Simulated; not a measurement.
# Si3Lu2Pt4, r2SCAN: a self-consistent calculation at fixed positions

Program: an electronic-structure code (development build), plane waves with its own PAW datasets. The cell is a crystal's, with a point defect. It was generated, and needn't be a real material.

## Input

Lengths are in Å, energies in eV and positions fractional. Keys for the starting density, mixing and convergence are left out.

```yaml
crystal:
  lattice:
    - [-2.048188, 6.085875, 4.866004]
    - [4.067428, 0.00243, -0.014932]
    - [2.053048, 2.048263, -4.888277]
  atoms:
    - { symbol: Si, position: [0.698707, 0.379187, 0.931658] }
    - { symbol: Si, position: [0.327001, 0.655916, 0.056138] }
    - { symbol: Si, position: [0.814524, 0.626486, 0.569628] }
    - { symbol: Lu, position: [0.006904, 0.000765, 0.006348] }
    - { symbol: Lu, position: [0.499818, 0.022241, 0.489576] }
    - { symbol: Pt, position: [0.374573, 0.278483, 0.865053] }
    - { symbol: Pt, position: [0.872842, 0.247696, 0.35935] }
    - { symbol: Pt, position: [0.144329, 0.808897, 0.610047] }
    - { symbol: Pt, position: [0.62035, 0.712562, 0.148257] }
kpoints:
  mp_grid: { grid: [3, 5, 4], shift: [0.0, 0.0, 0.5] }
magnetization:
  spin_polarized: false
scf:
  occupations: { method: fermi_dirac }
  lower_state_search: "off"
hamiltonian:
  pseudopotentials: { kind: paw }
  xc: r2scan
basis:
  ecutwfc: 500
```

## Result

- Free energy: -81559.5525 eV per cell, -9062.1725 eV per atom (its zero depends on the PAW datasets)
- Energy extrapolated to zero smearing: -81559.4834 eV per cell
- Valence electrons: 134
- k-points at the start of the run: 30
- Spin: not polarised

Electrons near each atom are the smooth valence density's integral over a sphere (radii in Å: Si 1.40, Lu 1.40, Pt 1.40). The spheres may overlap, only waves up to 11 Å⁻¹ are summed, and the values aren't ionic charges.

| Atom | Electrons |
|---|---|
| Si 1 | 4.00 |
| Si 2 | 4.17 |
| Si 3 | 4.01 |
| Lu 4 | 22.73 |
| Lu 5 | 22.78 |
| Pt 6 | 17.30 |
| Pt 7 | 17.29 |
| Pt 8 | 17.07 |
| Pt 9 | 17.50 |

Long-wave Fourier components of the smooth valence density, as its integral over the cell times exp(-iG·r), in electrons:

| h k l | d, Å | Re | Im |
|---|---|---|---|
| 1 0 0 | 7.492 | -3.22 | 0.57 |
| 0 0 1 | 5.092 | 0.15 | -3.78 |
| 1 0 -1 | 4.875 | -16.0 | -1.16 |
| 1 -1 -1 | 3.764 | 33.3 | 2.61 |
| 1 0 1 | 3.761 | 38.6 | -1.29 |
| 2 0 0 | 3.746 | 31.8 | 0.39 |
| 0 1 0 | 3.744 | 34.1 | -2.36 |
| 0 1 1 | 3.584 | -5.38 | 0.63 |
| 1 -1 0 | 3.572 | 4.85 | -7.03 |
| 2 0 -1 | 3.509 | 3.58 | 4.97 |
| 2 -1 -1 | 3.179 | -1.09 | -4.03 |
| 1 1 0 | 3.163 | 8.34 | -4.38 |
| 1 1 1 | 2.878 | -4.68 | -0.38 |
| 2 -1 0 | 2.874 | -5.36 | -0.61 |

This state isn't known to be the ground state.
